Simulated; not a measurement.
# DyPd2Si2, PBE: a self-consistent calculation at fixed positions

Program: an electronic-structure code (development build), plane waves with its own PAW datasets. The cell is a known structure type with other elements put in, then strained and with its atoms displaced. It was generated, and needn't be a real material.

## Input

Lengths are in Å, energies in eV and positions fractional. Keys for the starting density, mixing and convergence are left out.

```yaml
crystal:
  lattice:
    - [-0.004081, 4.256918, 0.009186]
    - [4.269296, -0.004081, -0.014816]
    - [2.149464, 2.115967, -4.876618]
  atoms:
    - { symbol: Dy, position: [0.946259, 0.995711, 0.982944] }
    - { symbol: Pd, position: [0.68272, 0.235513, 0.514231] }
    - { symbol: Pd, position: [0.241903, 0.763895, 0.477632] }
    - { symbol: Si, position: [0.397119, 0.327385, 0.292103] }
    - { symbol: Si, position: [0.63845, 0.600951, 0.736772] }
kpoints:
  mp_grid: { grid: [5, 5, 4], shift: [0.0, 0.0, 0.5] }
magnetization:
  spin_polarized: false
scf:
  occupations: { method: fermi_dirac }
  lower_state_search: "off"
hamiltonian:
  pseudopotentials: { kind: paw }
  xc: pbe
basis:
  ecutwfc: 420
```

## Result

- Free energy: -25821.8516 eV per cell, -5164.3703 eV per atom (its zero depends on the PAW datasets)
- Energy extrapolated to zero smearing: -25821.4413 eV per cell
- Valence electrons: 64
- k-points at the start of the run: 50
- Spin: not polarised

Electrons near each atom are the smooth valence density's integral over a sphere (radii in Å: Dy 1.40, Pd 1.40, Si 1.40). The spheres may overlap, only waves up to 11 Å⁻¹ are summed, and the values aren't ionic charges.

| Atom | Electrons |
|---|---|
| Dy 1 | 17.86 |
| Pd 2 | 17.81 |
| Pd 3 | 17.66 |
| Si 4 | 4.33 |
| Si 5 | 3.61 |

Long-wave Fourier components of the smooth valence density, as its integral over the cell times exp(-iG·r), in electrons:

| h k l | d, Å | Re | Im |
|---|---|---|---|
| 0 0 1 | 4.874 | -14.6 | 1.05 |
| 0 1 1 | 3.921 | 13.0 | 1.67 |
| 1 0 0 | 3.907 | 6.25 | 4.05 |
| 0 1 0 | 3.901 | 14.9 | -0.15 |
| 1 0 1 | 3.895 | 13.2 | 7.36 |
| 1 -1 0 | 3.017 | -8.55 | -2.37 |
| 1 1 1 | 3.012 | -8.85 | -0.26 |
| 0 1 2 | 2.594 | 9.24 | 2.60 |
| 1 0 -1 | 2.588 | 17.9 | 3.81 |
| 1 0 2 | 2.577 | 11.4 | 5.80 |
| 0 1 -1 | 2.577 | 8.09 | -0.45 |
| 1 -1 -1 | 2.575 | 30.3 | 6.49 |
| 1 1 2 | 2.564 | 28.3 | 12.0 |
| 1 1 0 | 2.560 | 29.2 | 8.57 |

This state isn't known to be the ground state.
